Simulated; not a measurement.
# Cr2Se4, LDA with spin-orbit coupling: a self-consistent calculation at fixed positions

Program: an electronic-structure code (development build), plane waves with its own PAW datasets. The cell is a known structure type with other elements put in, at an estimated volume. It was generated, and needn't be a real material. It carries a charge of +1 e.

## Input

Lengths are in Å, energies in eV and positions fractional. Keys for the starting density, mixing and convergence are left out.

```yaml
crystal:
  lattice:
    - [3.334511, 0.0, 0.0]
    - [-1.667255, 2.887772, 0.0]
    - [0.0, 0.0, 12.148392]
  atoms:
    - { symbol: Cr, position: [0.0, 0.0, 0.25], spin: 3, spin_axis: [0.0, 0.0, 1.0] }
    - { symbol: Cr, position: [0.0, 0.0, 0.75], spin: 3, spin_axis: [0.0, 0.0, 1.0] }
    - { symbol: Se, position: [0.3333, 0.6667, 0.384] }
    - { symbol: Se, position: [0.6666, 0.3333, 0.884] }
    - { symbol: Se, position: [0.3333, 0.6667, 0.116] }
    - { symbol: Se, position: [0.6667, 0.3334, 0.616] }
kpoints:
  mp_grid: { grid: [6, 6, 2], shift: [0.0, 0.0, 0.5] }
magnetization:
  noncollinear: true
  spin_orbit: true
scf:
  occupations: { method: fermi_dirac }
hamiltonian:
  pseudopotentials: { kind: paw_fr }
  xc: lda
total_charge: 1
basis:
  ecutwfc: 420
```

## Result

- Free energy: -28192.5825 eV per cell, -4698.7637 eV per atom (its zero depends on the PAW datasets)
- Energy extrapolated to zero smearing: -28192.5103 eV per cell
- Valence electrons: 91
- k-points at the start of the run: 42
- Spin: spinor wavefunctions, with every site's spin moment under 0.01 μB

Electrons near each atom are the smooth valence density's integral over a sphere (radii in Å: Cr 1.40, Se 1.40). The spheres may overlap, only waves up to 11 Å⁻¹ are summed, and the values aren't ionic charges.

| Atom | Electrons |
|---|---|
| Cr 1 | 13.36 |
| Cr 2 | 13.36 |
| Se 3 | 14.82 |
| Se 4 | 14.82 |
| Se 5 | 14.82 |
| Se 6 | 14.82 |

Long-wave Fourier components of the smooth valence density, as the integral over the cell of the density times exp(-iG·r), in electrons:

| h k l | d, Å | Re | Im |
|---|---|---|---|
| 0 0 2 | 6.074 | -18.4 | 0.00 |
| 0 0 4 | 3.037 | -23.8 | 0.00 |
| 0 1 0 | 2.888 | -2.90 | 0.00 |
| 1 0 0 | 2.888 | -2.90 | 0.00 |
| 1 -1 0 | 2.888 | -2.91 | -0.01 |
| 0 1 1 | 2.809 | 23.9 | -0.01 |
| 0 1 -1 | 2.809 | -23.9 | 0.00 |
| 1 0 1 | 2.809 | -23.9 | -0.01 |
| 1 0 -1 | 2.809 | 23.9 | 0.00 |
| 1 -1 1 | 2.809 | 23.9 | 0.01 |
| 1 -1 -1 | 2.809 | -23.9 | -0.01 |
| 0 1 2 | 2.608 | -19.0 | 0.01 |
| 0 1 -2 | 2.608 | -19.0 | 0.00 |
| 1 0 2 | 2.608 | -19.0 | -0.01 |

This state isn't known to be the ground state.
